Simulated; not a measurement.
# V4N2, r2SCAN: a self-consistent calculation at fixed positions

Program: an electronic-structure code (development build), plane waves with its own PAW datasets. The cell is a known structure type with other elements put in, then strained and with its atoms displaced. It was generated, and needn't be a real material. It carries a charge of +2 e.

## Input

Lengths are in Å, energies in eV and positions fractional. Keys for the starting density, mixing and convergence are left out.

```yaml
crystal:
  lattice:
    - [0.086927, 4.083725, 0.199827]
    - [3.824343, 0.086927, -0.036735]
    - [1.99062, 1.895014, -3.621723]
  atoms:
    - { symbol: V, position: [0.273431, 0.269822, 0.455986] }
    - { symbol: V, position: [0.00741, 0.500589, 0.981951] }
    - { symbol: V, position: [0.511802, 0.007134, 0.996324] }
    - { symbol: V, position: [0.747064, 0.730891, 0.521656] }
    - { symbol: "N", position: [0.001647, 0.988279, 0.990268] }
    - { symbol: "N", position: [0.725066, 0.254025, 0.521112] }
kpoints:
  mp_grid: { grid: [5, 5, 5], shift: [0.5, 0.0, 0.0] }
magnetization:
  spin_polarized: false
scf:
  occupations: { method: fermi_dirac }
  lower_state_search: "off"
hamiltonian:
  pseudopotentials: { kind: paw }
  xc: r2scan
total_charge: 2
basis:
  ecutwfc: 500
```

## Result

- Free energy: -12479.6862 eV per cell, -2079.9477 eV per atom (its zero depends on the PAW datasets)
- Energy extrapolated to zero smearing: -12479.6141 eV per cell
- Valence electrons: 60
- k-points at the start of the run: 63
- Spin: not polarised

Electrons near each atom are the smooth valence density's integral over a sphere (radii in Å: V 1.40, N 1.02). The spheres may overlap, only waves up to 11 Å⁻¹ are summed, and the values aren't ionic charges.

| Atom | Electrons |
|---|---|
| V 1 | 12.57 |
| V 2 | 12.90 |
| V 3 | 13.04 |
| V 4 | 12.96 |
| N 5 | 5.16 |
| N 6 | 5.30 |

Long-wave Fourier components of the smooth valence density, as the integral over the cell of the density times exp(-iG·r), in electrons:

| h k l | d, Å | Re | Im |
|---|---|---|---|
| 1 0 0 | 3.722 | 1.62 | 4.11 |
| 0 0 1 | 3.689 | 0.45 | 0.75 |
| 0 1 1 | 3.424 | 2.70 | 2.75 |
| 1 0 1 | 3.418 | 1.45 | -2.38 |
| 0 1 0 | 3.362 | 1.27 | -3.69 |
| 1 1 1 | 2.849 | 0.02 | 0.74 |
| 1 -1 0 | 2.723 | 0.00 | -1.27 |
| 1 1 0 | 2.316 | -20.8 | 2.51 |
| 1 -1 -1 | 2.284 | -20.6 | 3.51 |
| 1 0 -1 | 2.205 | 6.63 | -3.30 |
| 1 1 2 | 2.198 | -19.7 | -1.42 |
| 1 -1 1 | 2.108 | -18.8 | -0.43 |
| 0 1 2 | 2.089 | 4.90 | -2.43 |
| 0 1 -1 | 2.047 | 5.56 | 2.12 |

This state isn't known to be the ground state.
